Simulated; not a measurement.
# Rh3Au3Sb2, PBE with spin-orbit coupling: a self-consistent calculation at fixed positions

Program: an electronic-structure code (development build), plane waves with its own PAW datasets. The cell is a known structure type with other elements put in, at an estimated volume. It was generated, and needn't be a real material.

## Input

Lengths are in Å, energies in eV and positions fractional. Keys for the starting density, mixing and convergence are left out.

```yaml
crystal:
  lattice:
    - [2.72707657, 4.7234338, 0.0]
    - [-2.72707657, 4.7234338, 0.0]
    - [-2.72707657, 1.57447496, 6.12036739]
  atoms:
    - { symbol: Rh, position: [0.5, 0.0, 0.5], spin: 1, spin_axis: [-0.39621, 0.22875, 0.88921] }
    - { symbol: Rh, position: [0.0813, 0.8374, 0.2439], spin: 1, spin_axis: [-0.39621, 0.22875, 0.88921] }
    - { symbol: Rh, position: [0.9187, 0.1626, 0.7561], spin: 1, spin_axis: [-0.39621, 0.22875, 0.88921] }
    - { symbol: Au, position: [0.5, 0.5, 0.0] }
    - { symbol: Au, position: [0.0, 0.5, 0.0] }
    - { symbol: Au, position: [0.5, 0.0, 0.0] }
    - { symbol: Sb, position: [0.2471, 0.5058, 0.7413] }
    - { symbol: Sb, position: [0.7529, 0.4942, 0.2587] }
kpoints:
  mp_grid: { grid: [4, 4, 3], shift: [0.0, 0.5, 0.5] }
magnetization:
  noncollinear: true
  spin_orbit: true
scf:
  occupations: { method: gaussian, width: 0.0214 }
hamiltonian:
  pseudopotentials: { kind: paw_fr }
  xc: pbe
basis:
  ecutwfc: 420
```

## Result

- Free energy: -71734.3532 eV per cell, -8966.7942 eV per atom (its zero depends on the PAW datasets)
- Energy extrapolated to zero smearing: -71734.3524 eV per cell
- Valence electrons: 138
- k-points at the start of the run: 24
- Spin: spinor wavefunctions
- Total spin moment of the cell: about (0.6, -0.3, -0.2) μB

Electrons near each atom are the smooth valence density's integral over a sphere (radii in Å: Rh 1.40, Au 1.40, Sb 1.40). The spheres may overlap, only waves up to 11 Å⁻¹ are summed, and the values aren't ionic charges. The spin moments are the program's own, under a smooth weight round each atom that overlaps its neighbours', so an atom can show some of a neighbour's spin and they needn't add up to the total.

| Atom | Electrons | Spin moment (x, y, z), μB |
|---|---|---|
| Rh 1 | 15.67 | 0.25, -0.14, -0.12 |
| Rh 2 | 15.87 | 0.10, -0.06, -0.04 |
| Rh 3 | 15.87 | 0.10, -0.06, -0.04 |
| Au 4 | 18.56 | 0.01, 0.00, 0.00 |
| Au 5 | 18.56 | 0.01, 0.00, 0.00 |
| Au 6 | 18.57 | 0.01, 0.00, 0.00 |
| Sb 7 | 14.07 | 0.01, 0.00, 0.00 |
| Sb 8 | 14.07 | 0.01, 0.00, 0.00 |

Long-wave Fourier components of the smooth valence density, as its integral over the cell times exp(-iG·r), in electrons:

| h k l | d, Å | Re | Im |
|---|---|---|---|
| 0 0 1 | 6.120 | 34.7 | 0.00 |
| 0 1 1 | 4.574 | -4.48 | 0.00 |
| 1 0 0 | 4.574 | -4.47 | 0.00 |
| 1 1 0 | 4.574 | -4.47 | 0.00 |
| 0 1 0 | 4.200 | -9.58 | 0.00 |
| 1 0 -1 | 4.200 | -9.59 | 0.00 |
| 1 1 1 | 4.200 | -9.59 | 0.00 |
| 1 1 -1 | 3.292 | 7.35 | 0.00 |
| 1 0 1 | 3.292 | 7.35 | 0.00 |
| 0 1 2 | 3.292 | 7.35 | 0.00 |
| 0 0 2 | 3.060 | 7.03 | 0.00 |
| 0 1 -1 | 2.899 | -37.4 | 0.00 |
| 1 0 -2 | 2.899 | -37.4 | 0.00 |
| 1 1 2 | 2.899 | -37.4 | 0.00 |

This state isn't known to be the ground state.
